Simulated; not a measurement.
# KRh2P2, PBEsol with spin-orbit coupling: a self-consistent calculation at fixed positions

Program: an electronic-structure code (development build), plane waves with its own PAW datasets. The cell is strained, with displaced atoms. It was generated, and needn't be a real material.

## Input

Lengths are in Å, energies in eV and positions fractional. Keys for the starting density, mixing and convergence are left out.

```yaml
crystal:
  lattice:
    - [0.010205, 3.833447, -0.001262]
    - [3.807214, 0.010205, 0.055121]
    - [1.816562, 1.923936, -6.421873]
  atoms:
    - { symbol: K, position: [0.981091, 0.962152, 0.005227] }
    - { symbol: Rh, position: [0.771276, 0.231848, 0.501485], spin: 1, spin_axis: [0.26154, 0.277, -0.92459] }
    - { symbol: Rh, position: [0.270832, 0.756111, 0.491547], spin: 1, spin_axis: [0.26154, 0.277, -0.92459] }
    - { symbol: P, position: [0.323132, 0.340819, 0.27856] }
    - { symbol: P, position: [0.676727, 0.62658, 0.712951] }
kpoints:
  mp_grid: { grid: [5, 5, 3], shift: [0.5, 0.5, 0.0] }
magnetization:
  noncollinear: true
  spin_orbit: true
scf:
  occupations: { method: methfessel_paxton, width: 0.2552 }
hamiltonian:
  pseudopotentials: { kind: paw_fr }
  xc: pbesol
basis:
  ecutwfc: 420
```

## Result

- Free energy: -15680.5002 eV per cell, -3136.1000 eV per atom (its zero depends on the PAW datasets)
- Energy extrapolated to zero smearing: -15680.5012 eV per cell
- Valence electrons: 53
- k-points at the start of the run: 75
- Spin: spinor wavefunctions, with every site's spin moment under 0.01 μB

Electrons near each atom are the smooth valence density's integral over a sphere (radii in Å: K 1.40, Rh 1.40, P 1.39). The spheres may overlap, only waves up to 11 Å⁻¹ are summed, and the values aren't ionic charges.

| Atom | Electrons |
|---|---|
| K 1 | 7.89 |
| Rh 2 | 16.66 |
| Rh 3 | 16.61 |
| P 4 | 4.91 |
| P 5 | 4.85 |

Long-wave Fourier components of the smooth valence density, as its integral over the cell times exp(-iG·r), in electrons:

| h k l | d, Å | Re | Im |
|---|---|---|---|
| 0 0 1 | 6.447 | -24.5 | -0.96 |
| 0 1 0 | 3.679 | 4.51 | 1.15 |
| 1 0 1 | 3.675 | 1.10 | 0.51 |
| 1 0 0 | 3.674 | 3.69 | 0.70 |
| 0 1 1 | 3.622 | 1.50 | 0.73 |
| 0 0 2 | 3.223 | 24.0 | 0.44 |
| 0 1 -1 | 2.891 | 5.26 | 1.48 |
| 1 0 2 | 2.862 | 8.45 | 0.26 |
| 1 0 -1 | 2.860 | 8.29 | 0.56 |
| 0 1 2 | 2.809 | 7.46 | 1.23 |
| 1 1 1 | 2.708 | -12.4 | 3.23 |
| 1 -1 0 | 2.694 | -11.9 | 2.47 |
| 1 1 0 | 2.515 | 20.9 | -0.36 |
| 1 -1 1 | 2.504 | 21.8 | -3.26 |

This state isn't known to be the ground state.
